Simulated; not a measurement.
# Si2Rh4Ce2, PBE: a self-consistent calculation at fixed positions

Program: an electronic-structure code (development build), plane waves with its own PAW datasets. The cell matches entry 1533784 of the Crystallography Open Database, at 1.039 times its volume per atom.

## Input

Lengths are in Å, energies in eV and positions fractional. Keys for the starting density, mixing and convergence are left out.

```yaml
crystal:
  lattice:
    - [2.04666957, 8.9791531, 0.0]
    - [2.04666957, -8.9791531, 0.0]
    - [0.0, 0.0, -4.11987651]
  atoms:
    - { symbol: Si, position: [0.3203, 0.6797, 0.75] }
    - { symbol: Si, position: [0.6797, 0.3203, 0.25] }
    - { symbol: Rh, position: [0.75019, 0.24981, 0.75], spin: 1.0 }
    - { symbol: Rh, position: [0.24981, 0.75019, 0.25], spin: 1.0 }
    - { symbol: Ce, position: [0.09897, 0.90103, 0.75], spin: 1.0 }
    - { symbol: Ce, position: [0.90103, 0.09897, 0.25], spin: 1.0 }
    - { symbol: Rh, position: [0.45339, 0.54661, 0.75], spin: 1.0 }
    - { symbol: Rh, position: [0.54661, 0.45339, 0.25], spin: 1.0 }
kpoints:
  mp_grid: { grid: [5, 5, 5], shift: [0.0, 0.0, 0.0] }
magnetization:
  spin_polarized: true
scf:
  occupations: { method: cold, width: 0.0612 }
hamiltonian:
  pseudopotentials: { kind: paw }
  xc: pbe
basis:
  ecutwfc: 420
```

## Result

- Free energy: -40042.1345 eV per cell, -5005.2668 eV per atom (its zero depends on the PAW datasets)
- Energy extrapolated to zero smearing: -40042.1347 eV per cell
- Valence electrons: 100
- k-points at the start of the run: 27
- Spin: collinear
- Total spin moment of the cell: about 1.0 μB

Electrons near each atom are the smooth valence density's integral over a sphere (radii in Å: Si 1.40, Rh 1.40, Ce 1.40). The spheres may overlap, only waves up to 11 Å⁻¹ are summed, and the values aren't ionic charges. The spin moments are the program's own, from other spheres that don't overlap.

| Atom | Electrons | Spin moment, μB |
|---|---|---|
| Si 1 | 3.87 | 0.00 |
| Si 2 | 3.87 | 0.00 |
| Rh 3 | 16.49 | -0.01 |
| Rh 4 | 16.49 | -0.01 |
| Ce 5 | 9.29 | 0.50 |
| Ce 6 | 9.29 | 0.50 |
| Rh 7 | 16.35 | -0.06 |
| Rh 8 | 16.35 | -0.06 |

Long-wave Fourier components of the smooth valence density, as its integral over the cell times exp(-iG·r), in electrons:

| h k l | d, Å | Re | Im |
|---|---|---|---|
| 1 -1 0 | 8.979 | -2.97 | 0.00 |
| 2 -2 0 | 4.490 | 25.1 | 0.00 |
| 0 1 0 | 3.991 | -15.7 | 0.00 |
| 1 0 0 | 3.991 | -15.7 | 0.00 |
| 1 -1 1 | 3.744 | -4.87 | 0.00 |
| 1 -1 -1 | 3.744 | 4.87 | 0.00 |
| 1 -2 0 | 3.379 | -15.4 | 0.00 |
| 2 -1 0 | 3.379 | -15.4 | 0.00 |
| 2 -2 1 | 3.035 | -12.1 | 0.00 |
| 2 -2 -1 | 3.035 | 12.1 | 0.00 |
| 3 -3 0 | 2.993 | -31.1 | 0.00 |
| 0 1 1 | 2.866 | 8.08 | 0.00 |
| 0 1 -1 | 2.866 | -8.08 | 0.00 |
| 1 0 1 | 2.866 | -8.08 | 0.00 |

This state isn't known to be the ground state. An open f shell has many self-consistent states, and a run often ends in a higher one.
